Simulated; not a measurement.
# Zr10Si6, PBE: a self-consistent calculation at fixed positions

Program: an electronic-structure code (development build), plane waves with its own PAW datasets. The cell matches entry 1540890 of the Crystallography Open Database, at 1.018 times its volume per atom.

## Input

Lengths are in Å, energies in eV and positions fractional. Keys for the starting density, mixing and convergence are left out.

```yaml
crystal:
  lattice:
    - [7.93386876, 0.0, 0.0]
    - [-3.96693438, 6.87093558, 0.0]
    - [0.0, 0.0, 5.59173758]
  atoms:
    - { symbol: Zr, position: [0.25, 0.0, 0.25] }
    - { symbol: Zr, position: [0.25, 0.25, 0.75] }
    - { symbol: Zr, position: [0.0, 0.25, 0.25] }
    - { symbol: Zr, position: [0.75, 0.0, 0.75] }
    - { symbol: Zr, position: [0.75, 0.75, 0.25] }
    - { symbol: Zr, position: [0.0, 0.75, 0.75] }
    - { symbol: Zr, position: [0.3333, 0.6667, 0.0] }
    - { symbol: Zr, position: [0.6666, 0.3333, 0.5] }
    - { symbol: Zr, position: [0.6667, 0.3333, 0.0] }
    - { symbol: Zr, position: [0.3334, 0.6667, 0.5] }
    - { symbol: Si, position: [0.61, 0.0, 0.25] }
    - { symbol: Si, position: [0.61, 0.61, 0.75] }
    - { symbol: Si, position: [0.0, 0.61, 0.25] }
    - { symbol: Si, position: [0.39, 0.0, 0.75] }
    - { symbol: Si, position: [0.39, 0.39, 0.25] }
    - { symbol: Si, position: [0.0, 0.39, 0.75] }
kpoints:
  mp_grid: { grid: [3, 3, 3], shift: [0.0, 0.0, 0.0] }
magnetization:
  spin_polarized: false
scf:
  occupations: { method: fermi_dirac }
hamiltonian:
  pseudopotentials: { kind: paw }
  xc: pbe
basis:
  ecutwfc: 420
```

## Result

- Free energy: -45666.4508 eV per cell, -2854.1532 eV per atom (its zero depends on the PAW datasets)
- Energy extrapolated to zero smearing: -45666.2694 eV per cell
- Valence electrons: 144
- k-points at the start of the run: 10
- Spin: not polarised

Electrons near each atom are the smooth valence density's integral over a sphere (radii in Å: Zr 1.40, Si 1.40). The spheres may overlap, only waves up to 11 Å⁻¹ are summed, and the values aren't ionic charges.

| Atom | Electrons |
|---|---|
| Zr 1 | 10.01 |
| Zr 2 | 10.01 |
| Zr 3 | 10.01 |
| Zr 4 | 10.01 |
| Zr 5 | 10.01 |
| Zr 6 | 10.01 |
| Zr 7 | 10.27 |
| Zr 8 | 10.27 |
| Zr 9 | 10.27 |
| Zr 10 | 10.27 |
| Si 11 | 3.57 |
| Si 12 | 3.57 |
| Si 13 | 3.57 |
| Si 14 | 3.57 |
| Si 15 | 3.57 |
| Si 16 | 3.57 |

Long-wave Fourier components of the smooth valence density, as its integral over the cell times exp(-iG·r), in electrons:

| h k l | d, Å | Re | Im |
|---|---|---|---|
| 0 1 0 | 6.871 | -3.52 | 0.00 |
| 1 0 0 | 6.871 | -3.53 | 0.00 |
| 1 -1 0 | 6.871 | -3.53 | 0.00 |
| 1 1 0 | 3.967 | 10.4 | 0.00 |
| 1 -2 0 | 3.967 | 10.4 | 0.00 |
| 2 -1 0 | 3.967 | 10.4 | 0.00 |
| 0 2 0 | 3.436 | -23.4 | 0.00 |
| 2 0 0 | 3.436 | -23.4 | 0.00 |
| 2 -2 0 | 3.436 | -23.4 | 0.00 |
| 1 1 1 | 3.235 | -19.5 | 0.00 |
| 1 1 -1 | 3.235 | 19.5 | 0.00 |
| 1 -2 1 | 3.235 | -19.5 | 0.00 |
| 1 -2 -1 | 3.235 | 19.5 | 0.00 |
| 2 -1 1 | 3.235 | 19.5 | 0.00 |

This state isn't known to be the ground state.
